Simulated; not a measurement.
# O2VNa, PBE0: a self-consistent calculation at fixed positions

Program: an electronic-structure code (development build), plane waves with its own PAW datasets. The cell is a known structure type with other elements put in, at an estimated volume. It was generated, and needn't be a real material.

## Input

Lengths are in Å, energies in eV and positions fractional. Keys for the starting density, mixing and convergence are left out.

```yaml
crystal:
  lattice:
    - [0.0, 2.876286, 0.0]
    - [2.680175, -1.438143, 0.0]
    - [-0.711368, -1.438143, -5.265815]
  atoms:
    - { symbol: O, position: [0.483, 0.761, 0.205], spin: 0.0 }
    - { symbol: O, position: [0.517, 0.239, 0.795], spin: 0.0 }
    - { symbol: V, position: [0.0, 0.0, 0.0], spin: 2.0 }
    - { symbol: Na, position: [0.0, 0.5, 0.5], spin: 0.0 }
kpoints:
  mp_grid: { grid: [7, 7, 4], shift: [0, 0, 0] }
magnetization:
  spin_polarized: true
scf:
  occupations: { method: fermi_dirac }
hamiltonian:
  pseudopotentials: { kind: paw }
  xc: pbe0
basis:
  ecutwfc: 420
```

## Result

- Free energy: -5536.8719 eV per cell, -1384.2180 eV per atom (its zero depends on the PAW datasets)
- Energy extrapolated to zero smearing: -5536.8719 eV per cell
- Valence electrons: 34
- k-points at the start of the run: 99
- Spin: collinear
- Total spin moment of the cell: about 2.0 μB

Electrons near each atom are the smooth valence density's integral over a sphere (radii in Å: O 0.95, V 1.40, Na 1.40). The spheres may overlap, only waves up to 11 Å⁻¹ are summed, and the values aren't ionic charges. The spin moments are the program's own, from other spheres that don't overlap.

| Atom | Electrons | Spin moment, μB |
|---|---|---|
| O 1 | 5.81 | 0.02 |
| O 2 | 5.81 | 0.02 |
| V 3 | 12.88 | 1.52 |
| Na 4 | 8.62 | 0.00 |

Long-wave Fourier components of the smooth valence density, as its integral over the cell times exp(-iG·r), in electrons:

| h k l | d, Å | Re | Im |
|---|---|---|---|
| 0 0 1 | 5.266 | 6.05 | 0.00 |
| 0 1 0 | 2.656 | 1.72 | 0.00 |
| 0 0 2 | 2.633 | 6.79 | 0.00 |
| 0 1 -1 | 2.510 | 5.87 | 0.00 |
| 1 0 -1 | 2.496 | -0.39 | 0.00 |
| 1 -1 0 | 2.496 | -0.39 | 0.00 |
| 1 0 0 | 2.425 | 5.38 | 0.00 |
| 1 -1 -1 | 2.425 | 5.38 | 0.00 |
| 0 1 1 | 2.253 | 19.2 | 0.00 |
| 1 0 -2 | 2.117 | 17.6 | 0.00 |
| 1 -1 1 | 2.117 | 17.6 | 0.00 |
| 0 1 -2 | 2.009 | -3.18 | 0.00 |
| 1 0 1 | 1.993 | -1.86 | 0.00 |
| 1 -1 -2 | 1.993 | -1.86 | 0.00 |

This state isn't known to be the ground state. A hybrid can settle in a wrong state on a partly filled d or f shell, so these values are doubtful.
